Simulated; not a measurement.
# ReF6Ni2, PBE +U: a self-consistent calculation at fixed positions

Program: an electronic-structure code (development build), plane waves with its own PAW datasets. The cell is a known structure type with other elements put in, at an estimated volume. It was generated, and needn't be a real material.

## Input

Lengths are in Å, energies in eV and positions fractional. Keys for the starting density, mixing and convergence are left out.

```yaml
crystal:
  lattice:
    - [2.56519563, 4.44304671, 0.0]
    - [-2.56519563, 4.44304671, 0.0]
    - [0.0, 0.0, 3.99772969]
  atoms:
    - { symbol: Re, position: [0.0, 0.0, 0.0], spin: 2.0 }
    - { symbol: F, position: [0.3254, 0.8373, 0.2299] }
    - { symbol: F, position: [0.8373, 0.3254, 0.2299] }
    - { symbol: F, position: [0.8373, 0.8373, 0.2299] }
    - { symbol: F, position: [0.1627, 0.1627, 0.7701] }
    - { symbol: F, position: [0.1627, 0.6746, 0.7701] }
    - { symbol: F, position: [0.6746, 0.1627, 0.7701] }
    - { symbol: Ni, position: [0.3333, 0.3334, 0.2955], spin: 2.0 }
    - { symbol: Ni, position: [0.6667, 0.6666, 0.7045], spin: 2.0 }
kpoints:
  mp_grid: { grid: [4, 4, 5], shift: [0.0, 0.0, 0.0] }
magnetization:
  spin_polarized: true
scf:
  occupations: { method: fermi_dirac }
hamiltonian:
  pseudopotentials: { kind: paw }
  xc: pbe
  hubbard:
    projectors: atomic
    sites: [{ species: Ni, l: d, u_eff: 4.56 }]
    double_counting: amf
basis:
  ecutwfc: 420
```

## Result

- Free energy: -27386.2589 eV per cell, -3042.9177 eV per atom (its zero depends on the PAW datasets)
- Energy extrapolated to zero smearing: -27386.2105 eV per cell
- Valence electrons: 93
- k-points at the start of the run: 42 (the crystal's symmetry wasn't imposed)
- Spin: collinear
- Total spin moment of the cell: about 4.7 μB

Electrons near each atom are the smooth valence density's integral over a sphere (radii in Å: Re 1.40, F 0.96, Ni 1.38). The spheres may overlap, only waves up to 11 Å⁻¹ are summed, and the values aren't ionic charges. The spin moments are the program's own, from other spheres that don't overlap.

| Atom | Electrons | Spin moment, μB |
|---|---|---|
| Re 1 | 17.90 | 0.87 |
| F 2 | 6.94 | 0.07 |
| F 3 | 6.94 | 0.07 |
| F 4 | 6.94 | 0.07 |
| F 5 | 6.94 | 0.07 |
| F 6 | 6.94 | 0.07 |
| F 7 | 6.94 | 0.07 |
| Ni 8 | 16.93 | 0.99 |
| Ni 9 | 16.93 | 0.99 |

Long-wave Fourier components of the smooth valence density, as its integral over the cell times exp(-iG·r), in electrons:

| h k l | d, Å | Re | Im |
|---|---|---|---|
| 0 1 0 | 4.443 | 2.67 | 0.00 |
| 1 0 0 | 4.443 | 2.69 | 0.00 |
| 1 1 0 | 4.443 | 2.69 | 0.00 |
| 0 0 1 | 3.998 | 6.30 | 0.00 |
| 0 1 1 | 2.972 | -1.13 | 0.00 |
| 0 1 -1 | 2.972 | 26.5 | 0.00 |
| 1 0 1 | 2.972 | -1.14 | 0.00 |
| 1 0 -1 | 2.972 | 26.5 | 0.00 |
| 1 1 1 | 2.972 | 26.5 | 0.00 |
| 1 1 -1 | 2.972 | -1.14 | 0.00 |
| 1 -1 0 | 2.565 | 22.0 | 0.00 |
| 1 2 0 | 2.565 | 22.0 | 0.00 |
| 2 1 0 | 2.565 | 22.0 | 0.00 |
| 0 2 0 | 2.221 | -19.0 | 0.00 |

This state isn't known to be the ground state.
